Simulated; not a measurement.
# Nd2F2S2, PBE: a self-consistent calculation at fixed positions

Program: an electronic-structure code (development build), plane waves with its own PAW datasets. The cell is disordered. It was generated, and needn't be a real material.

## Input

Lengths are in Å, energies in eV and positions fractional. Keys for the starting density, mixing and convergence are left out.

```yaml
crystal:
  lattice:
    - [4.547302, -0.684848, 0.969608]
    - [0.912224, 6.143711, 0.657176]
    - [1.244784, 0.094074, 4.555907]
  atoms:
    - { symbol: Nd, position: [0.775304, 0.373417, 0.127299] }
    - { symbol: Nd, position: [0.187911, 0.879731, 0.962716] }
    - { symbol: F, position: [0.729502, 0.053362, 0.854717] }
    - { symbol: F, position: [0.513257, 0.887782, 0.316232] }
    - { symbol: S, position: [0.140178, 0.154198, 0.431704] }
    - { symbol: S, position: [0.223695, 0.605252, 0.499403] }
kpoints:
  mp_grid: { grid: [4, 3, 4], shift: [0.0, 0.0, 0.5] }
magnetization:
  spin_polarized: false
scf:
  occupations: { method: fermi_dirac }
  lower_state_search: "off"
hamiltonian:
  pseudopotentials: { kind: paw }
  xc: pbe
basis:
  ecutwfc: 420
```

## Result

- Free energy: -18083.4628 eV per cell, -3013.9105 eV per atom (its zero depends on the PAW datasets)
- Energy extrapolated to zero smearing: -18082.8561 eV per cell
- Valence electrons: 54
- k-points at the start of the run: 24
- Spin: not polarised

Electrons near each atom are the smooth valence density's integral over a sphere (radii in Å: Nd 1.40, F 0.96, S 1.32). The spheres may overlap, only waves up to 11 Å⁻¹ are summed, and the values aren't ionic charges.

| Atom | Electrons |
|---|---|
| Nd 1 | 11.50 |
| Nd 2 | 11.48 |
| F 3 | 6.72 |
| F 4 | 6.70 |
| S 5 | 5.37 |
| S 6 | 5.35 |

Long-wave Fourier components of the smooth valence density, as the integral over the cell of the density times exp(-iG·r), in electrons:

| h k l | d, Å | Re | Im |
|---|---|---|---|
| 0 1 0 | 6.155 | 10.5 | 0.67 |
| 1 0 0 | 4.187 | 1.25 | 0.05 |
| 0 0 1 | 4.155 | 8.67 | -6.91 |
| 1 0 1 | 3.991 | 5.76 | 11.9 |
| 0 1 1 | 3.750 | 2.70 | 4.06 |
| 1 -1 0 | 3.562 | -15.2 | 0.06 |
| 1 1 1 | 3.523 | -0.73 | 1.37 |
| 1 1 0 | 3.370 | 8.31 | -6.96 |
| 0 1 -1 | 3.202 | 5.01 | -5.35 |
| 1 -1 1 | 3.198 | -8.59 | -6.20 |
| 0 2 0 | 3.077 | 5.23 | 10.4 |
| 0 2 1 | 2.701 | 11.7 | 12.4 |
| 1 2 1 | 2.572 | -1.19 | 17.0 |
| 1 -2 0 | 2.553 | -0.66 | 6.65 |

This state isn't known to be the ground state. Spin polarisation was switched off, and a magnetic state may lie much lower.
